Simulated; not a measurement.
# Au4Se8Na4, PBE: a self-consistent calculation at fixed positions

Program: an electronic-structure code (development build), plane waves with its own PAW datasets. The cell is strained, with displaced atoms. It was generated, and needn't be a real material.

## Input

Lengths are in Å, energies in eV and positions fractional. Keys for the starting density, mixing and convergence are left out.

```yaml
crystal:
  lattice:
    - [6.926706, -0.039069, -0.025256]
    - [-0.046798, 8.541013, 0.017658]
    - [-1.773554, 0.023552, 6.548046]
  atoms:
    - { symbol: Au, position: [0.207462, 0.61279, 0.984253] }
    - { symbol: Au, position: [0.751573, 0.139576, 0.449083] }
    - { symbol: Au, position: [0.774113, 0.369411, 0.975932] }
    - { symbol: Au, position: [0.19949, 0.863487, 0.494759] }
    - { symbol: Se, position: [0.389675, 0.82753, 0.26789] }
    - { symbol: Se, position: [0.574293, 0.36843, 0.239672] }
    - { symbol: Se, position: [0.612898, 0.149685, 0.760309] }
    - { symbol: Se, position: [0.393542, 0.643731, 0.759631] }
    - { symbol: Na, position: [0.282561, 0.365505, 0.487821] }
    - { symbol: Na, position: [0.724708, 0.880065, 0.034053] }
    - { symbol: Na, position: [0.747548, 0.626317, 0.512677] }
    - { symbol: Na, position: [0.274632, 0.145366, 0.007934] }
    - { symbol: Se, position: [0.968473, 0.580984, 0.201173] }
    - { symbol: Se, position: [0.01242, 0.074436, 0.271742] }
    - { symbol: Se, position: [0.996718, 0.436134, 0.794973] }
    - { symbol: Se, position: [0.962442, 0.915348, 0.686865] }
kpoints:
  mp_grid: { grid: [3, 2, 3], shift: [0.0, 0.5, 0.0] }
magnetization:
  spin_polarized: false
scf:
  occupations: { method: fermi_dirac }
  lower_state_search: "off"
hamiltonian:
  pseudopotentials: { kind: paw }
  xc: pbe
basis:
  ecutwfc: 420
```

## Result

- Free energy: -102301.4956 eV per cell, -6393.8435 eV per atom (its zero depends on the PAW datasets)
- Energy extrapolated to zero smearing: -102301.4844 eV per cell
- Valence electrons: 240
- k-points at the start of the run: 9
- Spin: not polarised

Electrons near each atom are the smooth valence density's integral over a sphere (radii in Å: Au 1.40, Se 1.40, Na 1.40). The spheres may overlap, only waves up to 11 Å⁻¹ are summed, and the values aren't ionic charges.

| Atom | Electrons |
|---|---|
| Au 1 | 18.19 |
| Au 2 | 17.86 |
| Au 3 | 18.09 |
| Au 4 | 18.05 |
| Se 5 | 15.14 |
| Se 6 | 15.04 |
| Se 7 | 15.06 |
| Se 8 | 15.18 |
| Na 9 | 8.22 |
| Na 10 | 8.26 |
| Na 11 | 8.29 |
| Na 12 | 8.21 |
| Se 13 | 15.05 |
| Se 14 | 15.07 |
| Se 15 | 15.46 |
| Se 16 | 15.02 |

Long-wave Fourier components of the smooth valence density, as the integral over the cell of the density times exp(-iG·r), in electrons:

| h k l | d, Å | Re | Im |
|---|---|---|---|
| 0 1 0 | 8.541 | -7.00 | 1.37 |
| 1 0 0 | 6.679 | 19.0 | 4.61 |
| 0 0 1 | 6.542 | 2.38 | -4.64 |
| 1 0 -1 | 5.451 | 1.74 | -0.50 |
| 1 -1 0 | 5.286 | -44.5 | -4.11 |
| 1 1 0 | 5.237 | 47.0 | 10.5 |
| 0 1 1 | 5.204 | -38.1 | -13.0 |
| 0 1 -1 | 5.183 | -35.0 | 1.56 |
| 1 -1 -1 | 4.618 | -3.50 | 12.1 |
| 1 1 -1 | 4.571 | -3.34 | 2.10 |
| 0 2 0 | 4.270 | 8.49 | -1.71 |
| 1 0 1 | 4.155 | -0.42 | 2.68 |
| 1 -1 1 | 3.742 | -35.5 | -2.76 |
| 1 1 1 | 3.732 | -39.4 | -4.83 |

This state isn't known to be the ground state.
